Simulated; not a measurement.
# CsF3Pb, a composed functional: a self-consistent calculation at fixed positions

Program: an electronic-structure code (development build), plane waves with its own PAW datasets. The cell matches entry 1525673 of the Crystallography Open Database, at 1.030 times its volume per atom.

## Input

Lengths are in Å, energies in eV and positions fractional. Keys for the starting density, mixing and convergence are left out.

```yaml
crystal:
  lattice:
    - [4.82245, 0.0, 0.0]
    - [0.0, 4.82245, 0.0]
    - [0.0, 0.0, 4.82245]
  atoms:
    - { symbol: Cs, position: [0.5, 0.5, 0.5] }
    - { symbol: F, position: [0.5, 0.0, 0.0] }
    - { symbol: F, position: [0.0, 0.5, 0.0] }
    - { symbol: F, position: [0.0, 0.0, 0.5] }
    - { symbol: Pb, position: [0.0, 0.0, 0.0] }
kpoints:
  mp_grid: { grid: [4, 4, 4], shift: [0.5, 0.5, 0.5] }
magnetization:
  spin_polarized: false
scf:
  occupations: { method: gaussian, width: 0.0412 }
  lower_state_search: "off"
hamiltonian:
  pseudopotentials: { kind: paw }
  xc: { exchange: pbe, correlation: none }
basis:
  ecutwfc: 420
```

## Result

- Free energy: -19762.9201 eV per cell, -3952.5840 eV per atom (its zero depends on the PAW datasets)
- Energy extrapolated to zero smearing: -19762.9201 eV per cell
- Valence electrons: 44
- k-points at the start of the run: 4
- Spin: not polarised

Electrons near each atom are the smooth valence density's integral over a sphere (radii in Å: Cs 1.40, F 0.96, Pb 1.40). The spheres may overlap, only waves up to 11 Å⁻¹ are summed, and the values aren't ionic charges.

| Atom | Electrons |
|---|---|
| Cs 1 | 6.65 |
| F 2 | 6.67 |
| F 3 | 6.67 |
| F 4 | 6.67 |
| Pb 5 | 11.83 |

Long-wave Fourier components of the smooth valence density, as its integral over the cell times exp(-iG·r), in electrons:

| h k l | d, Å | Re | Im |
|---|---|---|---|
| 0 0 1 | 4.822 | 11.4 | 0.00 |
| 0 1 0 | 4.822 | 11.4 | 0.00 |
| 1 0 0 | 4.822 | 11.4 | 0.00 |
| 0 1 1 | 3.410 | 6.22 | 0.00 |
| 0 1 -1 | 3.410 | 6.22 | 0.00 |
| 1 0 1 | 3.410 | 6.22 | 0.00 |
| 1 0 -1 | 3.410 | 6.22 | 0.00 |
| 1 1 0 | 3.410 | 6.22 | 0.00 |
| 1 -1 0 | 3.410 | 6.22 | 0.00 |
| 1 1 1 | 2.784 | -11.5 | 0.00 |
| 1 1 -1 | 2.784 | -11.5 | 0.00 |
| 1 -1 1 | 2.784 | -11.5 | 0.00 |
| 1 -1 -1 | 2.784 | -11.5 | 0.00 |
| 0 0 2 | 2.411 | 21.8 | 0.00 |

This state isn't known to be the ground state.
